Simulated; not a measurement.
# In4Sb4Ca2, revPBE: a self-consistent calculation at fixed positions

Program: an electronic-structure code (development build), plane waves with its own PAW datasets. The cell is a known structure type with other elements put in, then strained and with its atoms displaced. It was generated, and needn't be a real material.

## Input

Lengths are in Å, energies in eV and positions fractional. Keys for the starting density, mixing and convergence are left out.

```yaml
crystal:
  lattice:
    - [4.494242, -0.004437, 0.018342]
    - [-2.250963, 3.742441, 0.076707]
    - [0.078379, 0.423741, 17.844144]
  atoms:
    - { symbol: In, position: [0.399601, 0.637938, 0.151058] }
    - { symbol: In, position: [0.692819, 0.350064, 0.678115] }
    - { symbol: In, position: [0.319597, 0.638005, 0.31754] }
    - { symbol: In, position: [0.668119, 0.347386, 0.854761] }
    - { symbol: Sb, position: [0.331747, 0.684813, 0.63071] }
    - { symbol: Sb, position: [0.705631, 0.405687, 0.095376] }
    - { symbol: Sb, position: [0.369468, 0.67153, 0.884058] }
    - { symbol: Sb, position: [0.618693, 0.336927, 0.412965] }
    - { symbol: Ca, position: [0.000299, 0.04579, 0.010128] }
    - { symbol: Ca, position: [0.006302, 0.969366, 0.522704] }
kpoints:
  mp_grid: { grid: [5, 5, 1], shift: [0.5, 0.0, 0.5] }
magnetization:
  spin_polarized: false
scf:
  occupations: { method: fermi_dirac, width: 0.0857 }
  lower_state_search: "off"
hamiltonian:
  pseudopotentials: { kind: paw }
  xc: revpbe
basis:
  ecutwfc: 420
```

## Result

- Free energy: -52017.5504 eV per cell, -5201.7550 eV per atom (its zero depends on the PAW datasets)
- Energy extrapolated to zero smearing: -52017.5178 eV per cell
- Valence electrons: 132
- k-points at the start of the run: 13
- Spin: not polarised

Electrons near each atom are the smooth valence density's integral over a sphere (radii in Å: In 1.40, Sb 1.40, Ca 1.40). The spheres may overlap, only waves up to 11 Å⁻¹ are summed, and the values aren't ionic charges.

| Atom | Electrons |
|---|---|
| In 1 | 11.68 |
| In 2 | 11.62 |
| In 3 | 11.32 |
| In 4 | 11.72 |
| Sb 5 | 13.38 |
| Sb 6 | 13.51 |
| Sb 7 | 13.42 |
| Sb 8 | 13.16 |
| Ca 9 | 8.55 |
| Ca 10 | 8.45 |

Long-wave Fourier components of the smooth valence density, as its integral over the cell times exp(-iG·r), in electrons:

| h k l | d, Å | Re | Im |
|---|---|---|---|
| 0 0 1 | 17.829 | 5.00 | 4.94 |
| 0 0 2 | 8.915 | 7.56 | -4.48 |
| 0 0 3 | 5.943 | 1.85 | -3.11 |
| 0 0 4 | 4.457 | -44.3 | 1.09 |
| 1 -1 0 | 3.855 | -14.5 | -0.18 |
| 1 0 0 | 3.848 | -28.9 | 2.96 |
| 1 0 1 | 3.785 | -5.62 | 5.02 |
| 1 -1 -1 | 3.781 | -1.72 | 14.0 |
| 1 -1 1 | 3.755 | 6.90 | -2.28 |
| 0 1 0 | 3.737 | -32.6 | 2.56 |
| 1 0 -1 | 3.737 | 2.59 | 3.86 |
| 0 1 1 | 3.692 | -2.77 | 2.85 |
| 0 1 -1 | 3.624 | -7.76 | -3.10 |
| 1 0 2 | 3.574 | 16.7 | -0.27 |

This state isn't known to be the ground state.
